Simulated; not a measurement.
# As2I5Li, r2SCAN: a self-consistent calculation at fixed positions

Program: an electronic-structure code (development build), plane waves with its own PAW datasets. The cell is a crystal's, with a point defect. It was generated, and needn't be a real material.

## Input

Lengths are in Å, energies in eV and positions fractional. Keys for the starting density, mixing and convergence are left out.

```yaml
crystal:
  lattice:
    - [3.191728, 5.827031, -0.184891]
    - [-3.363856, 5.92641, -0.050389]
    - [-0.075956, -4.052472, 6.993533]
  atoms:
    - { symbol: As, position: [0.217823, 0.184796, 0.597431] }
    - { symbol: As, position: [0.841145, 0.773996, 0.413091] }
    - { symbol: I, position: [0.397912, 0.06965, 0.236322] }
    - { symbol: I, position: [0.808255, 0.412935, 0.270709] }
    - { symbol: I, position: [0.098474, 0.702097, 0.24913] }
    - { symbol: I, position: [0.547469, 0.955773, 0.759415] }
    - { symbol: I, position: [0.25912, 0.552542, 0.752125] }
    - { symbol: Li, position: [0.848037, 0.229604, 0.714559] }
kpoints:
  mp_grid: { grid: [4, 3, 3], shift: [0.5, 0.0, 0.0] }
magnetization:
  spin_polarized: false
scf:
  occupations: { method: fermi_dirac }
  lower_state_search: "off"
hamiltonian:
  pseudopotentials: { kind: paw }
  xc: r2scan
total_charge: 2
basis:
  ecutwfc: 500
```

## Result

- Free energy: -47585.1526 eV per cell, -5948.1441 eV per atom (its zero depends on the PAW datasets)
- Energy extrapolated to zero smearing: -47585.1409 eV per cell
- Valence electrons: 116
- k-points at the start of the run: 18
- Spin: not polarised

Electrons near each atom are the smooth valence density's integral over a sphere (radii in Å: As 1.40, I 1.40, Li 1.40). The spheres may overlap, only waves up to 11 Å⁻¹ are summed, and the values aren't ionic charges.

| Atom | Electrons |
|---|---|
| As 1 | 14.44 |
| As 2 | 14.25 |
| I 3 | 14.97 |
| I 4 | 15.17 |
| I 5 | 15.09 |
| I 6 | 15.31 |
| I 7 | 15.11 |
| Li 8 | 2.13 |

Long-wave Fourier components of the smooth valence density, as its integral over the cell times exp(-iG·r), in electrons:

| h k l | d, Å | Re | Im |
|---|---|---|---|
| 0 0 1 | 6.907 | -22.8 | -12.0 |
| 1 1 -1 | 5.710 | 21.4 | 1.87 |
| 0 1 0 | 5.606 | 4.10 | 7.41 |
| 1 0 0 | 5.374 | 1.75 | -13.4 |
| 1 0 -1 | 5.075 | -27.7 | 18.2 |
| 0 1 -1 | 5.024 | -9.83 | -5.54 |
| 1 1 0 | 5.022 | -33.0 | 9.92 |
| 1 1 -2 | 3.965 | 15.7 | -8.91 |
| 0 1 1 | 3.894 | 4.25 | 5.11 |
| 1 0 1 | 3.717 | 5.76 | -18.5 |
| 0 0 2 | 3.453 | -48.4 | 1.01 |
| 1 0 -2 | 3.431 | 30.9 | 6.45 |
| 1 2 -1 | 3.407 | -3.13 | -9.05 |
| 0 1 -2 | 3.346 | 23.1 | 2.12 |

This state isn't known to be the ground state.
